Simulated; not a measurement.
# Zr4CuSi4, PBE: a self-consistent calculation at fixed positions

Program: an electronic-structure code (development build), plane waves with its own PAW datasets. The cell is a known structure type with other elements put in, then strained and with its atoms displaced. It was generated, and needn't be a real material.

## Input

Lengths are in Å, energies in eV and positions fractional. Keys for the starting density, mixing and convergence are left out.

```yaml
crystal:
  lattice:
    - [0.017646, 3.625316, -0.030875]
    - [4.744764, -1.789848, 0.050098]
    - [-1.912844, 1.870704, -8.086647]
  atoms:
    - { symbol: Zr, position: [0.148818, 0.82944, 0.597708] }
    - { symbol: Zr, position: [0.868169, 0.156573, 0.397274] }
    - { symbol: Zr, position: [0.749295, 0.361576, 0.860097] }
    - { symbol: Zr, position: [0.268967, 0.655691, 0.156131] }
    - { symbol: Cu, position: [0.054646, 0.022549, 0.021157] }
    - { symbol: Si, position: [0.396981, 0.366469, 0.623935] }
    - { symbol: Si, position: [0.587754, 0.603319, 0.386571] }
    - { symbol: Si, position: [0.42356, 0.780166, 0.860709] }
    - { symbol: Si, position: [0.547854, 0.24696, 0.154538] }
kpoints:
  mp_grid: { grid: [5, 4, 3], shift: [0.5, 0.0, 0.5] }
magnetization:
  spin_polarized: false
scf:
  occupations: { method: fermi_dirac }
  lower_state_search: "off"
hamiltonian:
  pseudopotentials: { kind: paw }
  xc: pbe
basis:
  ecutwfc: 420
```

## Result

- Free energy: -25909.0720 eV per cell, -2878.7858 eV per atom (its zero depends on the PAW datasets)
- Energy extrapolated to zero smearing: -25909.0090 eV per cell
- Valence electrons: 83
- k-points at the start of the run: 31
- Spin: not polarised

Electrons near each atom are the smooth valence density's integral over a sphere (radii in Å: Zr 1.40, Cu 1.40, Si 1.40). The spheres may overlap, only waves up to 11 Å⁻¹ are summed, and the values aren't ionic charges.

| Atom | Electrons |
|---|---|
| Zr 1 | 10.35 |
| Zr 2 | 10.34 |
| Zr 3 | 10.31 |
| Zr 4 | 10.33 |
| Cu 5 | 19.27 |
| Si 6 | 3.94 |
| Si 7 | 4.12 |
| Si 8 | 3.98 |
| Si 9 | 4.19 |

Long-wave Fourier components of the smooth valence density, as its integral over the cell times exp(-iG·r), in electrons:

| h k l | d, Å | Re | Im |
|---|---|---|---|
| 0 0 1 | 8.056 | 12.6 | -3.38 |
| 0 1 0 | 4.616 | 12.1 | -1.78 |
| 0 1 -1 | 4.495 | 5.31 | -0.17 |
| 0 0 2 | 4.028 | 15.3 | -3.57 |
| 0 1 1 | 3.647 | 6.66 | -4.93 |
| 0 1 -2 | 3.474 | 2.83 | 1.77 |
| 1 0 0 | 3.366 | 16.9 | -5.98 |
| 1 -1 1 | 3.358 | 21.7 | -6.26 |
| 1 0 1 | 3.270 | 3.82 | -5.71 |
| 1 -1 0 | 3.223 | 2.01 | -2.95 |
| 1 -1 2 | 2.989 | 9.26 | -6.95 |
| 1 0 -1 | 2.964 | 10.4 | -2.59 |
| 1 0 2 | 2.778 | -4.31 | -6.33 |
| 0 1 2 | 2.729 | 29.8 | -6.00 |

This state isn't known to be the ground state.
